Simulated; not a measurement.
# S2Si2Zr2, PBE with spin-orbit coupling: a self-consistent calculation at fixed positions

Program: an electronic-structure code (development build), plane waves with its own PAW datasets. The cell matches entry 1527641 of the Crystallography Open Database, at 1.023 times its volume per atom.

## Input

Lengths are in Å, energies in eV and positions fractional. Keys for the starting density, mixing and convergence are left out.

```yaml
crystal:
  lattice:
    - [3.57076288, 0.0, 0.0]
    - [0.0, 3.57076288, 0.0]
    - [0.0, 0.0, 8.11582815]
  atoms:
    - { symbol: S, position: [0.0, 0.5, 0.622] }
    - { symbol: S, position: [0.5, 0.0, 0.378] }
    - { symbol: Si, position: [0.0, 0.0, 0.0] }
    - { symbol: Si, position: [0.5, 0.5, 0.0] }
    - { symbol: Zr, position: [0.0, 0.5, 0.2725] }
    - { symbol: Zr, position: [0.5, 0.0, 0.7275] }
kpoints:
  mp_grid: { grid: [5, 5, 3], shift: [0.0, 0.0, 0.5] }
magnetization:
  noncollinear: true
  spin_orbit: true
scf:
  occupations: { method: methfessel_paxton, width: 0.0512 }
hamiltonian:
  pseudopotentials: { kind: paw_fr }
  xc: pbe
basis:
  ecutwfc: 420
```

## Result

- Free energy: -11452.4208 eV per cell, -1908.7368 eV per atom (its zero depends on the PAW datasets)
- Energy extrapolated to zero smearing: -11452.4204 eV per cell
- Valence electrons: 44
- k-points at the start of the run: 12
- Spin: spinor wavefunctions, with every site's spin moment under 0.01 μB

Electrons near each atom are the smooth valence density's integral over a sphere (radii in Å: S 1.32, Si 1.40, Zr 1.40). The spheres may overlap, only waves up to 11 Å⁻¹ are summed, and the values aren't ionic charges.

| Atom | Electrons |
|---|---|
| S 1 | 5.47 |
| S 2 | 5.47 |
| Si 3 | 3.56 |
| Si 4 | 3.56 |
| Zr 5 | 10.06 |
| Zr 6 | 10.06 |

Long-wave Fourier components of the smooth valence density, as its integral over the cell times exp(-iG·r), in electrons:

| h k l | d, Å | Re | Im |
|---|---|---|---|
| 0 0 1 | 8.116 | -3.94 | 0.00 |
| 0 0 2 | 4.058 | -10.8 | 0.00 |
| 0 1 1 | 3.268 | 0.00 | 8.64 |
| 0 1 -1 | 3.268 | 0.00 | -8.64 |
| 1 0 1 | 3.268 | 0.00 | -8.64 |
| 1 0 -1 | 3.268 | 0.00 | 8.64 |
| 0 0 3 | 2.705 | 8.41 | 0.00 |
| 0 1 2 | 2.681 | 0.00 | 1.49 |
| 0 1 -2 | 2.681 | 0.00 | -1.49 |
| 1 0 2 | 2.681 | 0.00 | -1.49 |
| 1 0 -2 | 2.681 | 0.00 | 1.49 |
| 1 1 0 | 2.525 | -11.9 | 0.00 |
| 1 -1 0 | 2.525 | -11.9 | 0.00 |
| 1 1 1 | 2.411 | 4.48 | 0.00 |

This state isn't known to be the ground state.
